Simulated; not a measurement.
# Re2Ag2O8, r2SCAN: a self-consistent calculation at fixed positions

Program: an electronic-structure code (development build), plane waves with its own PAW datasets. The cell is strained, with displaced atoms. It was generated, and needn't be a real material.

## Input

Lengths are in Å, energies in eV and positions fractional. Keys for the starting density, mixing and convergence are left out.

```yaml
crystal:
  lattice:
    - [0.031965, 5.453597, 0.013785]
    - [5.445448, 0.031965, -0.031866]
    - [2.773682, 2.72765, -5.956488]
  atoms:
    - { symbol: Re, position: [0.369856, 0.1213, 0.744576] }
    - { symbol: Re, position: [0.606314, 0.870427, 0.254683] }
    - { symbol: Ag, position: [0.122739, 0.376153, 0.251386] }
    - { symbol: Ag, position: [0.875483, 0.627059, 0.74318] }
    - { symbol: O, position: [0.420967, 0.270447, 0.915227] }
    - { symbol: O, position: [0.768096, 0.663404, 0.418923] }
    - { symbol: O, position: [0.15456, 0.801723, 0.919258] }
    - { symbol: O, position: [0.312924, 0.925342, 0.418071] }
    - { symbol: O, position: [0.591992, 0.7318, 0.072989] }
    - { symbol: O, position: [0.226318, 0.341772, 0.578178] }
    - { symbol: O, position: [0.84911, 0.190609, 0.078445] }
    - { symbol: O, position: [0.69097, 0.063991, 0.589175] }
kpoints:
  mp_grid: { grid: [4, 4, 3], shift: [0.0, 0.5, 0.5] }
magnetization:
  spin_polarized: false
scf:
  occupations: { method: fermi_dirac, width: 0.0212 }
  lower_state_search: "off"
hamiltonian:
  pseudopotentials: { kind: paw }
  xc: r2scan
basis:
  ecutwfc: 500
```

## Result

- Free energy: -41513.6014 eV per cell, -3459.4668 eV per atom (its zero depends on the PAW datasets)
- Energy extrapolated to zero smearing: -41513.6014 eV per cell
- Valence electrons: 116
- k-points at the start of the run: 24
- Spin: not polarised

Electrons near each atom are the smooth valence density's integral over a sphere (radii in Å: Re 1.40, Ag 1.40, O 0.95). The spheres may overlap, only waves up to 11 Å⁻¹ are summed, and the values aren't ionic charges.

| Atom | Electrons |
|---|---|
| Re 1 | 15.12 |
| Re 2 | 15.28 |
| Ag 3 | 17.73 |
| Ag 4 | 17.73 |
| O 5 | 5.67 |
| O 6 | 5.71 |
| O 7 | 5.70 |
| O 8 | 5.83 |
| O 9 | 5.72 |
| O 10 | 5.76 |
| O 11 | 5.63 |
| O 12 | 5.70 |

Long-wave Fourier components of the smooth valence density, as the integral over the cell of the density times exp(-iG·r), in electrons:

| h k l | d, Å | Re | Im |
|---|---|---|---|
| 0 0 1 | 5.947 | -1.35 | 0.56 |
| 0 1 1 | 4.973 | -0.93 | 0.21 |
| 1 0 0 | 4.967 | 0.55 | -0.66 |
| 1 0 1 | 4.947 | -0.86 | 0.79 |
| 0 1 0 | 4.929 | -0.22 | 1.14 |
| 1 1 1 | 3.876 | -0.07 | 0.28 |
| 1 -1 0 | 3.831 | -0.13 | 0.58 |
| 1 1 2 | 3.254 | 44.4 | 2.17 |
| 1 1 0 | 3.240 | -46.3 | -1.29 |
| 1 -1 -1 | 3.238 | -44.8 | -0.77 |
| 0 1 2 | 3.223 | -0.28 | 0.33 |
| 1 0 -1 | 3.215 | 0.73 | -0.27 |
| 1 -1 1 | 3.203 | 44.2 | 1.20 |
| 1 0 2 | 3.199 | 1.47 | -0.37 |

This state isn't known to be the ground state.
